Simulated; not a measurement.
# Cl8Tl2PdHg2, PBE: a self-consistent calculation at fixed positions

Program: an electronic-structure code (development build), plane waves with its own PAW datasets. The cell is a slab in vacuum. It was generated, and needn't be a real material.

## Input

Lengths are in Å, energies in eV and positions fractional. Keys for the starting density, mixing and convergence are left out.

```yaml
crystal:
  lattice:
    - [6.516687, 0.0, 0.0]
    - [-2.907522, -9.075425, 0.0]
    - [0.0, 0.0, 23.14551978]
  atoms:
    - { symbol: Cl, position: [0.198065, 0.231851, 0.53609395] }
    - { symbol: Cl, position: [0.495565, 0.607267, 0.56345257] }
    - { symbol: Tl, position: [0.480797, 0.155473, 0.41604903] }
    - { symbol: Tl, position: [0.742283, 0.778402, 0.47136012] }
    - { symbol: Pd, position: [0.307498, 0.909165, 0.56555681] }
    - { symbol: Cl, position: [0.444796, 0.501459, 0.41286834] }
    - { symbol: Cl, position: [0.793344, 0.467726, 0.46551552] }
    - { symbol: Hg, position: [0.550297, 0.297328, 0.58967448] }
    - { symbol: Hg, position: [0.125716, 0.528197, 0.53355808] }
    - { symbol: Cl, position: [0.703823, 0.088071, 0.52684791] }
    - { symbol: Cl, position: [0.261652, 0.828384, 0.47789764] }
    - { symbol: Cl, position: [0.00646, 0.794107, 0.57949973] }
    - { symbol: Cl, position: [0.980206, 0.115648, 0.41032552] }
kpoints:
  mp_grid: { grid: [3, 2, 1], shift: [0.5, 0.5, 0.0] }
magnetization:
  spin_polarized: false
scf:
  occupations: { method: fermi_dirac }
hamiltonian:
  pseudopotentials: { kind: paw }
  xc: pbe
basis:
  ecutwfc: 420
```

## Result

- Free energy: -66127.1092 eV per cell, -5086.7007 eV per atom (its zero depends on the PAW datasets)
- Energy extrapolated to zero smearing: -66126.9908 eV per cell
- Valence electrons: 140
- k-points at the start of the run: 3
- Spin: not polarised

Electrons near each atom are the smooth valence density's integral over a sphere (radii in Å: Cl 1.28, Tl 1.40, Pd 1.40, Hg 1.40). The spheres may overlap, only waves up to 11 Å⁻¹ are summed, and the values aren't ionic charges.

| Atom | Electrons |
|---|---|
| Cl 1 | 6.10 |
| Cl 2 | 6.20 |
| Tl 3 | 11.08 |
| Tl 4 | 11.14 |
| Pd 5 | 17.64 |
| Cl 6 | 6.07 |
| Cl 7 | 6.09 |
| Hg 8 | 18.39 |
| Hg 9 | 18.43 |
| Cl 10 | 6.09 |
| Cl 11 | 6.28 |
| Cl 12 | 6.57 |
| Cl 13 | 6.06 |

Long-wave Fourier components of the smooth valence density, as its integral over the cell times exp(-iG·r), in electrons:

| h k l | d, Å | Re | Im |
|---|---|---|---|
| 0 0 1 | 23.145 | -128 | 12.0 |
| 0 0 2 | 11.573 | 94.3 | -21.7 |
| 0 1 0 | 9.075 | -2.99 | -3.13 |
| 0 1 1 | 8.449 | 1.43 | -2.70 |
| 0 1 -1 | 8.449 | 5.37 | 3.30 |
| 0 0 3 | 7.715 | -50.7 | 27.5 |
| 0 1 2 | 7.141 | -1.31 | 11.9 |
| 0 1 -2 | 7.141 | -7.68 | 1.87 |
| 1 0 0 | 6.206 | -19.4 | -14.2 |
| 1 -1 0 | 6.055 | -12.8 | -21.6 |
| 1 0 1 | 5.994 | 22.6 | 10.3 |
| 1 0 -1 | 5.994 | 8.39 | 16.2 |
| 0 1 3 | 5.878 | 2.78 | -20.5 |
| 0 1 -3 | 5.878 | 9.10 | -9.58 |

This state isn't known to be the ground state.
